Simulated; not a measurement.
# Mo2AlB2, a composed functional: a self-consistent calculation at fixed positions

Program: an electronic-structure code (development build), plane waves with its own PAW datasets. The cell is a crystal's, with a point defect. It was generated, and needn't be a real material.

## Input

Lengths are in Å, energies in eV and positions fractional. Keys for the starting density, mixing and convergence are left out.

```yaml
crystal:
  lattice:
    - [3.218243, 0.000828, 0.000647]
    - [1.607319, -7.002479, -0.00291]
    - [-0.000626, -0.001437, -3.114232]
  atoms:
    - { symbol: Mo, position: [0.409965, 0.176626, 0.802473] }
    - { symbol: Mo, position: [0.619751, 0.814785, 0.245802] }
    - { symbol: Al, position: [0.197396, 0.604351, 0.753476] }
    - { symbol: B, position: [0.959233, 0.082124, 0.286729] }
    - { symbol: B, position: [0.034789, 0.955545, 0.764841] }
kpoints:
  mp_grid: { grid: [6, 3, 6], shift: [0.5, 0.0, 0.5] }
magnetization:
  spin_polarized: false
scf:
  occupations: { method: fermi_dirac }
  lower_state_search: "off"
hamiltonian:
  pseudopotentials: { kind: paw }
  xc: { exchange: r2scan, correlation: pbe }
basis:
  ecutwfc: 500
```

## Result

- Free energy: -10787.2643 eV per cell, -2157.4529 eV per atom (its zero depends on the PAW datasets)
- Energy extrapolated to zero smearing: -10787.1948 eV per cell
- Valence electrons: 37
- k-points at the start of the run: 54
- Spin: not polarised

Electrons near each atom are the smooth valence density's integral over a sphere (radii in Å: Mo 1.40, Al 1.40, B 1.15). The spheres may overlap, only waves up to 11 Å⁻¹ are summed, and the values aren't ionic charges.

| Atom | Electrons |
|---|---|
| Mo 1 | 12.77 |
| Mo 2 | 12.79 |
| Al 3 | 2.18 |
| B 4 | 3.23 |
| B 5 | 3.31 |

Long-wave Fourier components of the smooth valence density, as the integral over the cell of the density times exp(-iG·r), in electrons:

| h k l | d, Å | Re | Im |
|---|---|---|---|
| 0 1 0 | 7.003 | 13.4 | 1.08 |
| 0 2 0 | 3.501 | -8.95 | -2.01 |
| 1 0 0 | 3.137 | -9.56 | 0.77 |
| 1 1 0 | 3.136 | -11.2 | 1.17 |
| 0 0 1 | 3.114 | 2.61 | 0.11 |
| 0 1 1 | 2.846 | 12.5 | -1.60 |
| 0 1 -1 | 2.845 | -10.5 | -1.81 |
| 1 -1 0 | 2.650 | 4.40 | -0.06 |
| 1 2 0 | 2.649 | 2.05 | -0.55 |
| 0 3 0 | 2.334 | -10.1 | -1.34 |
| 0 2 1 | 2.328 | 6.05 | -0.23 |
| 0 2 -1 | 2.326 | -8.41 | -2.11 |
| 1 0 -1 | 2.211 | -7.95 | -0.46 |
| 1 1 -1 | 2.210 | 3.02 | 0.32 |

This state isn't known to be the ground state.
